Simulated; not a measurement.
# Tl2Rh4Hf2Se8, a composed functional: a self-consistent calculation at fixed positions

Program: an electronic-structure code (development build), plane waves with its own PAW datasets. The cell is disordered. It was generated, and needn't be a real material.

## Input

Lengths are in Å, energies in eV and positions fractional. Keys for the starting density, mixing and convergence are left out.

```yaml
crystal:
  lattice:
    - [7.021446, -1.089854, -0.557498]
    - [-0.651106, 8.087147, 1.87698]
    - [-0.402924, -1.20295, 6.883907]
  atoms:
    - { symbol: Tl, position: [0.736145, 0.877708, 0.353171] }
    - { symbol: Tl, position: [0.490258, 0.577566, 0.501875] }
    - { symbol: Rh, position: [0.47755, 0.958215, 0.037276] }
    - { symbol: Rh, position: [0.878821, 0.635083, 0.719828] }
    - { symbol: Rh, position: [0.067384, 0.200509, 0.85572] }
    - { symbol: Rh, position: [0.038419, 0.16483, 0.427119] }
    - { symbol: Hf, position: [0.525596, 0.583755, 0.961733] }
    - { symbol: Hf, position: [0.446647, 0.256661, 0.272156] }
    - { symbol: Se, position: [0.103375, 0.484126, 0.537506] }
    - { symbol: Se, position: [0.672511, 0.907069, 0.732642] }
    - { symbol: Se, position: [0.008567, 0.898234, 0.086293] }
    - { symbol: Se, position: [0.763101, 0.301872, 0.002048] }
    - { symbol: Se, position: [0.144146, 0.629259, 0.056384] }
    - { symbol: Se, position: [0.825138, 0.569885, 0.301993] }
    - { symbol: Se, position: [0.176125, 0.917016, 0.751662] }
    - { symbol: Se, position: [0.360934, 0.905919, 0.444322] }
kpoints:
  mp_grid: { grid: [3, 3, 3], shift: [0.5, 0.0, 0.0] }
magnetization:
  spin_polarized: false
scf:
  occupations: { method: fermi_dirac }
  lower_state_search: "off"
hamiltonian:
  pseudopotentials: { kind: paw }
  xc:
    exchange: { pbe: { weight: 1.0, kappa: 0.905, mu: 0.2043 } }
    correlation: lyp
basis:
  ecutwfc: 420
```

## Result

- Free energy: -123447.4633 eV per cell, -7715.4665 eV per atom (its zero depends on the PAW datasets)
- Energy extrapolated to zero smearing: -123447.2032 eV per cell
- Valence electrons: 274
- k-points at the start of the run: 14
- Spin: not polarised

Electrons near each atom are the smooth valence density's integral over a sphere (radii in Å: Tl 1.40, Rh 1.40, Hf 1.40, Se 1.40). The spheres may overlap, only waves up to 11 Å⁻¹ are summed, and the values aren't ionic charges.

| Atom | Electrons |
|---|---|
| Tl 1 | 11.40 |
| Tl 2 | 11.40 |
| Rh 3 | 15.92 |
| Rh 4 | 15.93 |
| Rh 5 | 15.76 |
| Rh 6 | 15.87 |
| Hf 7 | 23.61 |
| Hf 8 | 23.57 |
| Se 9 | 14.90 |
| Se 10 | 14.85 |
| Se 11 | 14.83 |
| Se 12 | 14.78 |
| Se 13 | 14.82 |
| Se 14 | 14.94 |
| Se 15 | 14.84 |
| Se 16 | 14.89 |

Long-wave Fourier components of the smooth valence density, as its integral over the cell times exp(-iG·r), in electrons:

| h k l | d, Å | Re | Im |
|---|---|---|---|
| 0 1 0 | 8.073 | 0.28 | 23.4 |
| 0 0 1 | 6.955 | 16.3 | -8.81 |
| 1 0 0 | 6.881 | 0.75 | 0.08 |
| 1 -1 0 | 5.990 | 10.9 | -10.2 |
| 0 1 1 | 5.361 | -22.6 | 7.56 |
| 0 1 -1 | 5.182 | 20.8 | -0.04 |
| 1 0 -1 | 5.145 | -9.71 | -12.8 |
| 1 -1 -1 | 4.805 | 19.9 | -11.4 |
| 1 1 0 | 4.711 | -11.0 | -22.4 |
| 1 0 1 | 4.673 | -11.4 | 32.3 |
| 1 -1 1 | 4.312 | -29.5 | -7.92 |
| 0 2 0 | 4.036 | 17.6 | -5.48 |
| 1 1 -1 | 3.986 | 12.3 | 0.29 |
| 1 -2 0 | 3.913 | -10.0 | 13.3 |

This state isn't known to be the ground state.
